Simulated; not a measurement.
# O6CeBa2Re, r2SCAN +U: a self-consistent calculation at fixed positions

Program: an electronic-structure code (development build), plane waves with its own PAW datasets. The cell is a known structure type with other elements put in, at an estimated volume. It was generated, and needn't be a real material.

## Input

Lengths are in Å, energies in eV and positions fractional. Keys for the starting density, mixing and convergence are left out.

```yaml
crystal:
  lattice:
    - [0.0, 4.335934, 4.335934]
    - [4.335934, 0.0, 4.335934]
    - [4.335934, 4.335934, 0.0]
  atoms:
    - { symbol: O, position: [0.75, 0.25, 0.25] }
    - { symbol: O, position: [0.25, 0.75, 0.25] }
    - { symbol: O, position: [0.25, 0.75, 0.75] }
    - { symbol: O, position: [0.75, 0.25, 0.75] }
    - { symbol: O, position: [0.25, 0.25, 0.75] }
    - { symbol: O, position: [0.75, 0.75, 0.25] }
    - { symbol: Ce, position: [0.5, 0.5, 0.5], spin: 1.0 }
    - { symbol: Ba, position: [0.25, 0.25, 0.25] }
    - { symbol: Ba, position: [0.75, 0.75, 0.75] }
    - { symbol: Re, position: [0.0, 0.0, 0.0], spin: -2.0 }
kpoints:
  mp_grid: { grid: [4, 4, 4], shift: [0.0, 0.0, 0.0] }
magnetization:
  spin_polarized: true
scf:
  occupations: { method: fermi_dirac }
hamiltonian:
  pseudopotentials: { kind: paw }
  xc: r2scan
  hubbard:
    sites:
      - { species: Ce, l: f, u_eff: 2.93 }
      - { species: Re, l: d, u_eff: 0.65 }
    projectors: all-electron-ortho-atomic
basis:
  ecutwfc: 500
```

## Result

- Free energy: -32821.0975 eV per cell, -3282.1097 eV per atom (its zero depends on the PAW datasets)
- Energy extrapolated to zero smearing: -32821.0974 eV per cell
- Valence electrons: 83
- k-points at the start of the run: 8
- Spin: collinear
- Total spin moment of the cell: about -3.0 μB

Electrons near each atom are the smooth valence density's integral over a sphere (radii in Å: O 0.95, Ce 1.40, Ba 1.40, Re 1.40). The spheres may overlap, only waves up to 11 Å⁻¹ are summed, and the values aren't ionic charges. The spin moments are the program's own, from other spheres that don't overlap.

| Atom | Electrons | Spin moment, μB |
|---|---|---|
| O 1 | 5.69 | -0.05 |
| O 2 | 5.69 | -0.05 |
| O 3 | 5.69 | -0.05 |
| O 4 | 5.69 | -0.05 |
| O 5 | 5.69 | -0.05 |
| O 6 | 5.69 | -0.05 |
| Ce 7 | 9.71 | -0.04 |
| Ba 8 | 7.30 | 0.00 |
| Ba 9 | 7.30 | 0.00 |
| Re 10 | 13.28 | -1.69 |

Long-wave Fourier components of the smooth valence density, as its integral over the cell times exp(-iG·r), in electrons:

| h k l | d, Å | Re | Im |
|---|---|---|---|
| 0 0 1 | 5.007 | 3.48 | 0.00 |
| 0 1 0 | 5.007 | 3.48 | 0.00 |
| 1 0 0 | 5.007 | 3.48 | 0.00 |
| 1 1 1 | 5.007 | 3.48 | 0.00 |
| 0 1 1 | 4.336 | 17.4 | 0.00 |
| 1 0 1 | 4.336 | 17.4 | 0.00 |
| 1 1 0 | 4.336 | 17.4 | 0.00 |
| 1 2 1 | 3.066 | 10.7 | 0.00 |
| 2 1 1 | 3.066 | 10.7 | 0.00 |
| 0 1 -1 | 3.066 | 10.7 | 0.00 |
| 1 0 -1 | 3.066 | 10.7 | 0.00 |
| 1 1 2 | 3.066 | 10.7 | 0.00 |
| 1 -1 0 | 3.066 | 10.7 | 0.00 |
| 0 1 2 | 2.615 | 3.50 | 0.00 |

This state isn't known to be the ground state. An open f shell has many self-consistent states, and a run often ends in a higher one.
